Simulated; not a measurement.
# PdLi2Se2, HSE06: a self-consistent calculation at fixed positions

Program: an electronic-structure code (development build), plane waves with its own PAW datasets. The cell is a known structure type with other elements put in, at an estimated volume. It was generated, and needn't be a real material.

## Input

Lengths are in Å, energies in eV and positions fractional. Keys for the starting density, mixing and convergence are left out.

```yaml
crystal:
  lattice:
    - [0.0, 3.485969, 0.0]
    - [4.382361, 0.0, 0.0]
    - [2.191181, 1.742985, -5.480295]
  atoms:
    - { symbol: Pd, position: [0.0, 0.0, 0.0], spin: 1.0 }
    - { symbol: Li, position: [0.265, 0.265, 0.47] }
    - { symbol: Li, position: [0.735, 0.735, 0.53] }
    - { symbol: Se, position: [0.643, 0.143, 0.714] }
    - { symbol: Se, position: [0.357, 0.857, 0.286] }
kpoints:
  mp_grid: { grid: [3, 3, 2], shift: [0, 0, 0] }
magnetization:
  spin_polarized: true
scf:
  occupations: { method: gaussian, width: 0.2268 }
hamiltonian:
  pseudopotentials: { kind: paw }
  xc: hse06
basis:
  ecutwfc: 420
```

## Result

The hybrid ran on the mesh above. Its free energy and density were then corrected to a 5×5×4 mesh, by adding the change that a PBE run showed between the two meshes.

- Free energy: -18329.0934 eV per cell, -3665.8187 eV per atom (its zero depends on the PAW datasets)
- Valence electrons: 56
- k-points at the start of the run: 10
- Spin: collinear, with every site's spin moment under 0.01 μB

Electrons near each atom are the smooth valence density's integral over a sphere (radii in Å: Pd 1.40, Li 1.40, Se 1.40). The spheres may overlap, only waves up to 11 Å⁻¹ are summed, and the values aren't ionic charges.

| Atom | Electrons |
|---|---|
| Pd 1 | 17.68 |
| Li 2 | 3.54 |
| Li 3 | 3.54 |
| Se 4 | 15.52 |
| Se 5 | 15.52 |

Long-wave Fourier components of the smooth valence density, as its integral over the cell times exp(-iG·r), in electrons:

| h k l | d, Å | Re | Im |
|---|---|---|---|
| 0 0 1 | 5.480 | 4.43 | 0.00 |
| 0 1 1 | 4.069 | 29.5 | 0.00 |
| 0 1 0 | 4.069 | 29.5 | 0.00 |
| 1 0 1 | 3.322 | -2.28 | 0.00 |
| 1 0 0 | 3.322 | -2.27 | 0.00 |
| 0 1 2 | 2.806 | -6.90 | 0.00 |
| 0 1 -1 | 2.806 | -6.91 | 0.00 |
| 0 0 2 | 2.740 | -4.26 | 0.00 |
| 1 1 1 | 2.728 | -6.15 | 0.00 |
| 1 -1 0 | 2.728 | -6.14 | 0.00 |
| 1 0 2 | 2.522 | 28.4 | 0.00 |
| 1 0 -1 | 2.522 | 28.4 | 0.00 |
| 1 1 2 | 2.442 | 10.6 | 0.00 |
| 1 -1 1 | 2.442 | 10.6 | 0.00 |

This state isn't known to be the ground state.
